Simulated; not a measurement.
# Tb2Ge2Al2, PBE: a self-consistent calculation at fixed positions

Program: an electronic-structure code (development build), plane waves with its own PAW datasets. The cell is a known structure type with other elements put in, at an estimated volume. It was generated, and needn't be a real material.

## Input

Lengths are in Å, energies in eV and positions fractional. Keys for the starting density, mixing and convergence are left out.

```yaml
crystal:
  lattice:
    - [4.336804, 0.0, 0.0]
    - [0.0, 4.336804, 0.0]
    - [0.0, 0.0, 7.735217]
  atoms:
    - { symbol: Tb, position: [0.25, 0.25, 0.618] }
    - { symbol: Tb, position: [0.75, 0.75, 0.382] }
    - { symbol: Ge, position: [0.25, 0.25, 0.217] }
    - { symbol: Ge, position: [0.75, 0.75, 0.783] }
    - { symbol: Al, position: [0.75, 0.25, 0.0] }
    - { symbol: Al, position: [0.25, 0.75, 0.0] }
kpoints:
  mp_grid: { grid: [4, 4, 3], shift: [0.5, 0.5, 0.5] }
magnetization:
  spin_polarized: false
scf:
  occupations: { method: fermi_dirac }
  lower_state_search: "off"
hamiltonian:
  pseudopotentials: { kind: paw }
  xc: pbe
basis:
  ecutwfc: 420
```

## Result

- Free energy: -29544.7151 eV per cell, -4924.1192 eV per atom (its zero depends on the PAW datasets)
- Energy extrapolated to zero smearing: -29543.8714 eV per cell
- Valence electrons: 72
- k-points at the start of the run: 6
- Spin: not polarised

Electrons near each atom are the smooth valence density's integral over a sphere (radii in Å: Tb 1.40, Ge 1.40, Al 1.40). The spheres may overlap, only waves up to 11 Å⁻¹ are summed, and the values aren't ionic charges.

| Atom | Electrons |
|---|---|
| Tb 1 | 16.83 |
| Tb 2 | 16.83 |
| Ge 3 | 12.92 |
| Ge 4 | 12.92 |
| Al 5 | 1.94 |
| Al 6 | 1.94 |

Long-wave Fourier components of the smooth valence density, as its integral over the cell times exp(-iG·r), in electrons:

| h k l | d, Å | Re | Im |
|---|---|---|---|
| 0 0 1 | 7.735 | -15.5 | 0.00 |
| 0 0 2 | 3.868 | -15.5 | 0.00 |
| 0 1 1 | 3.783 | -3.07 | 0.00 |
| 0 1 -1 | 3.783 | 3.07 | 0.00 |
| 1 0 1 | 3.783 | -3.07 | 0.00 |
| 1 0 -1 | 3.783 | 3.07 | 0.00 |
| 1 1 0 | 3.067 | -42.2 | 0.00 |
| 1 -1 0 | 3.067 | 42.2 | 0.00 |
| 0 1 2 | 2.886 | -30.2 | 0.00 |
| 0 1 -2 | 2.886 | 30.2 | 0.00 |
| 1 0 2 | 2.886 | -30.2 | 0.00 |
| 1 0 -2 | 2.886 | 30.2 | 0.00 |
| 1 1 1 | 2.851 | 13.4 | 0.00 |
| 1 1 -1 | 2.851 | 13.4 | 0.00 |

This state isn't known to be the ground state.
